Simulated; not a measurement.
# Ga5FCo, PBE: a self-consistent calculation at fixed positions

Program: an electronic-structure code (development build), plane waves with its own PAW datasets. The cell is a known structure type with other elements put in, at an estimated volume. It was generated, and needn't be a real material.

## Input

Lengths are in Å, energies in eV and positions fractional. Keys for the starting density, mixing and convergence are left out.

```yaml
crystal:
  lattice:
    - [4.046926, 0.0, 0.0]
    - [0.0, 4.046926, 0.0]
    - [0.0, 0.0, 6.427471]
  atoms:
    - { symbol: Ga, position: [0.0, 0.5, 0.3048] }
    - { symbol: Ga, position: [0.5, 0.0, 0.3048] }
    - { symbol: Ga, position: [0.0, 0.5, 0.6952] }
    - { symbol: Ga, position: [0.5, 0.0, 0.6952] }
    - { symbol: F, position: [0.0, 0.0, 0.0] }
    - { symbol: Co, position: [0.0, 0.0, 0.5] }
    - { symbol: Ga, position: [0.5, 0.5, 0.0] }
kpoints:
  mp_grid: { grid: [5, 5, 3], shift: [0.0, 0.0, 0.0] }
magnetization:
  spin_polarized: false
scf:
  occupations: { method: cold, width: 0.011 }
  lower_state_search: "off"
hamiltonian:
  pseudopotentials: { kind: paw }
  xc: pbe
basis:
  ecutwfc: 420
```

## Result

- Free energy: -24848.6572 eV per cell, -3549.8082 eV per atom (its zero depends on the PAW datasets)
- Energy extrapolated to zero smearing: -24848.6572 eV per cell
- Valence electrons: 89
- k-points at the start of the run: 12
- Spin: not polarised

Electrons near each atom are the smooth valence density's integral over a sphere (radii in Å: Ga 1.40, F 0.96, Co 1.39). The spheres may overlap, only waves up to 11 Å⁻¹ are summed, and the values aren't ionic charges.

| Atom | Electrons |
|---|---|
| Ga 1 | 12.09 |
| Ga 2 | 12.09 |
| Ga 3 | 12.09 |
| Ga 4 | 12.09 |
| F 5 | 6.60 |
| Co 6 | 17.22 |
| Ga 7 | 11.77 |

Long-wave Fourier components of the smooth valence density, as its integral over the cell times exp(-iG·r), in electrons:

| h k l | d, Å | Re | Im |
|---|---|---|---|
| 0 0 1 | 6.428 | -13.3 | 0.00 |
| 0 1 0 | 4.047 | 10.2 | 0.00 |
| 1 0 0 | 4.047 | 10.2 | 0.00 |
| 0 1 1 | 3.425 | -17.3 | 0.00 |
| 0 1 -1 | 3.425 | -17.3 | 0.00 |
| 1 0 1 | 3.425 | -17.3 | 0.00 |
| 1 0 -1 | 3.425 | -17.3 | 0.00 |
| 0 0 2 | 3.214 | -0.84 | 0.00 |
| 1 1 0 | 2.862 | -8.64 | 0.00 |
| 1 -1 0 | 2.862 | -8.64 | 0.00 |
| 1 1 1 | 2.614 | 13.1 | 0.00 |
| 1 1 -1 | 2.614 | 13.1 | 0.00 |
| 1 -1 1 | 2.614 | 13.1 | 0.00 |
| 1 -1 -1 | 2.614 | 13.1 | 0.00 |

This state isn't known to be the ground state.
